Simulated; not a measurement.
# Au2F12Ca, PBE: a self-consistent calculation at fixed positions

Program: an electronic-structure code (development build), plane waves with its own PAW datasets. The cell is strained, with displaced atoms. It was generated, and needn't be a real material.

## Input

Lengths are in Å, energies in eV and positions fractional. Keys for the starting density, mixing and convergence are left out.

```yaml
crystal:
  lattice:
    - [5.245271, -0.134585, 0.048396]
    - [-0.134585, 5.158027, -0.091023]
    - [0.081268, -0.152847, 8.474828]
  atoms:
    - { symbol: Au, position: [0.999129, 0.500334, 0.270712] }
    - { symbol: Au, position: [0.515346, 0.997083, 0.726426] }
    - { symbol: F, position: [0.267898, 0.768688, 0.294155] }
    - { symbol: F, position: [0.738229, 0.738818, 0.721033] }
    - { symbol: F, position: [0.74017, 0.222106, 0.287936] }
    - { symbol: F, position: [0.232573, 0.276824, 0.725419] }
    - { symbol: F, position: [0.987673, 0.507617, 0.058112] }
    - { symbol: F, position: [0.504844, 0.000463, 0.942661] }
    - { symbol: F, position: [0.018826, 0.512272, 0.499015] }
    - { symbol: F, position: [0.461919, 0.003564, 0.501069] }
    - { symbol: Ca, position: [0.003829, 0.994924, 0.999592] }
    - { symbol: F, position: [0.26374, 0.236233, 0.292028] }
    - { symbol: F, position: [0.211297, 0.749777, 0.740003] }
    - { symbol: F, position: [0.723731, 0.775139, 0.28409] }
    - { symbol: F, position: [0.740208, 0.258381, 0.719208] }
kpoints:
  mp_grid: { grid: [4, 4, 2], shift: [0.0, 0.0, 0.0] }
magnetization:
  spin_polarized: false
scf:
  occupations: { method: fermi_dirac }
  lower_state_search: "off"
hamiltonian:
  pseudopotentials: { kind: paw }
  xc: pbe
basis:
  ecutwfc: 420
```

## Result

- Free energy: -37800.5399 eV per cell, -2520.0360 eV per atom (its zero depends on the PAW datasets)
- Energy extrapolated to zero smearing: -37800.5370 eV per cell
- Valence electrons: 132
- k-points at the start of the run: 20
- Spin: not polarised

Electrons near each atom are the smooth valence density's integral over a sphere (radii in Å: Au 1.40, F 0.96, Ca 1.40). The spheres may overlap, only waves up to 11 Å⁻¹ are summed, and the values aren't ionic charges.

| Atom | Electrons |
|---|---|
| Au 1 | 18.62 |
| Au 2 | 19.12 |
| F 3 | 6.63 |
| F 4 | 6.72 |
| F 5 | 6.64 |
| F 6 | 6.56 |
| F 7 | 6.80 |
| F 8 | 6.77 |
| F 9 | 6.61 |
| F 10 | 6.61 |
| Ca 11 | 8.12 |
| F 12 | 6.58 |
| F 13 | 6.64 |
| F 14 | 6.56 |
| F 15 | 6.80 |

Long-wave Fourier components of the smooth valence density, as its integral over the cell times exp(-iG·r), in electrons:

| h k l | d, Å | Re | Im |
|---|---|---|---|
| 0 0 1 | 8.470 | -7.94 | 0.45 |
| 1 0 0 | 5.239 | 6.40 | -0.17 |
| 0 1 0 | 5.151 | 9.00 | 1.27 |
| 1 0 1 | 4.491 | 6.66 | -27.4 |
| 0 1 -1 | 4.471 | 6.51 | -27.5 |
| 1 0 -1 | 4.421 | 8.59 | 31.2 |
| 0 1 1 | 4.334 | 5.92 | 28.8 |
| 0 0 2 | 4.235 | -44.1 | 4.10 |
| 1 -1 0 | 3.771 | -44.0 | 0.26 |
| 1 1 0 | 3.582 | -42.9 | 1.90 |
| 1 -1 1 | 3.495 | 10.0 | 0.24 |
| 1 -1 -1 | 3.397 | 9.64 | -0.50 |
| 0 1 -2 | 3.329 | 5.79 | -2.54 |
| 1 0 2 | 3.322 | 9.87 | -4.79 |

This state isn't known to be the ground state.
